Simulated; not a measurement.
# ZnO4C4H4, r2SCAN: a self-consistent calculation at fixed positions

Program: an electronic-structure code (development build), plane waves with its own PAW datasets. The cell matches entry 7012468 of the Crystallography Open Database, at 0.982 times its volume per atom.

## Input

Lengths are in Å, energies in eV and positions fractional. Keys for the starting density, mixing and convergence are left out.

```yaml
crystal:
  lattice:
    - [3.769797, 2.974238, 0.0]
    - [3.769797, -2.974238, 0.0]
    - [1.973256, 0.0, -5.894024]
  atoms:
    - { symbol: Zn, position: [0.9956, 0.0044, 0.0] }
    - { symbol: O, position: [0.8061, 0.2007, 0.7488] }
    - { symbol: O, position: [0.7993, 0.1939, 0.2512] }
    - { symbol: C, position: [0.392, 0.414, 0.5863] }
    - { symbol: C, position: [0.586, 0.608, 0.4137] }
    - { symbol: H, position: [0.231, 0.538, 0.6679] }
    - { symbol: H, position: [0.462, 0.769, 0.3321] }
    - { symbol: H, position: [0.299541, 0.301958, 0.50174] }
    - { symbol: H, position: [0.698042, 0.700459, 0.49826] }
    - { symbol: C, position: [0.5435, 0.1941, 0.7576] }
    - { symbol: C, position: [0.8059, 0.4565, 0.2424] }
    - { symbol: O, position: [0.4096, 0.0128, 0.9029] }
    - { symbol: O, position: [0.9872, 0.5904, 0.0971] }
kpoints:
  mp_grid: { grid: [4, 4, 3], shift: [0.0, 0.0, 0.0] }
magnetization:
  spin_polarized: false
scf:
  occupations: { method: methfessel_paxton, width: 0.2442 }
  lower_state_search: "off"
hamiltonian:
  pseudopotentials: { kind: paw }
  xc: r2scan
basis:
  ecutwfc: 500
```

## Result

- Free energy: -6669.9625 eV per cell, -513.0740 eV per atom (its zero depends on the PAW datasets)
- Energy extrapolated to zero smearing: -6669.9625 eV per cell
- Valence electrons: 56
- k-points at the start of the run: 17
- Spin: not polarised

Electrons near each atom are the smooth valence density's integral over a sphere (radii in Å: Zn 1.40, O 0.95, C 1.06, H 0.66). The spheres may overlap, only waves up to 11 Å⁻¹ are summed, and the values aren't ionic charges.

| Atom | Electrons |
|---|---|
| Zn 1 | 11.91 |
| O 2 | 6.02 |
| O 3 | 6.02 |
| C 4 | 4.91 |
| C 5 | 4.91 |
| H 6 | 1.04 |
| H 7 | 1.04 |
| H 8 | 0.91 |
| H 9 | 0.91 |
| C 10 | 5.68 |
| C 11 | 5.68 |
| O 12 | 6.03 |
| O 13 | 6.03 |

Long-wave Fourier components of the smooth valence density, as its integral over the cell times exp(-iG·r), in electrons:

| h k l | d, Å | Re | Im |
|---|---|---|---|
| 0 0 1 | 5.894 | 11.5 | 0.00 |
| 0 1 0 | 4.573 | 5.99 | -10.1 |
| 1 0 0 | 4.573 | 5.99 | 10.1 |
| 0 1 1 | 4.031 | 21.1 | 8.68 |
| 1 0 1 | 4.031 | 21.1 | -8.68 |
| 1 1 1 | 3.606 | -4.45 | 0.00 |
| 1 1 0 | 3.575 | 10.7 | 0.00 |
| 0 1 -1 | 3.303 | 8.37 | -6.07 |
| 1 0 -1 | 3.303 | 8.37 | 6.07 |
| 1 -1 0 | 2.974 | -2.52 | -0.76 |
| 0 0 2 | 2.947 | 1.37 | 0.00 |
| 0 1 2 | 2.744 | 4.68 | 18.7 |
| 1 0 2 | 2.744 | 4.68 | -18.7 |
| 1 1 2 | 2.741 | 5.06 | 0.00 |

This state isn't known to be the ground state.
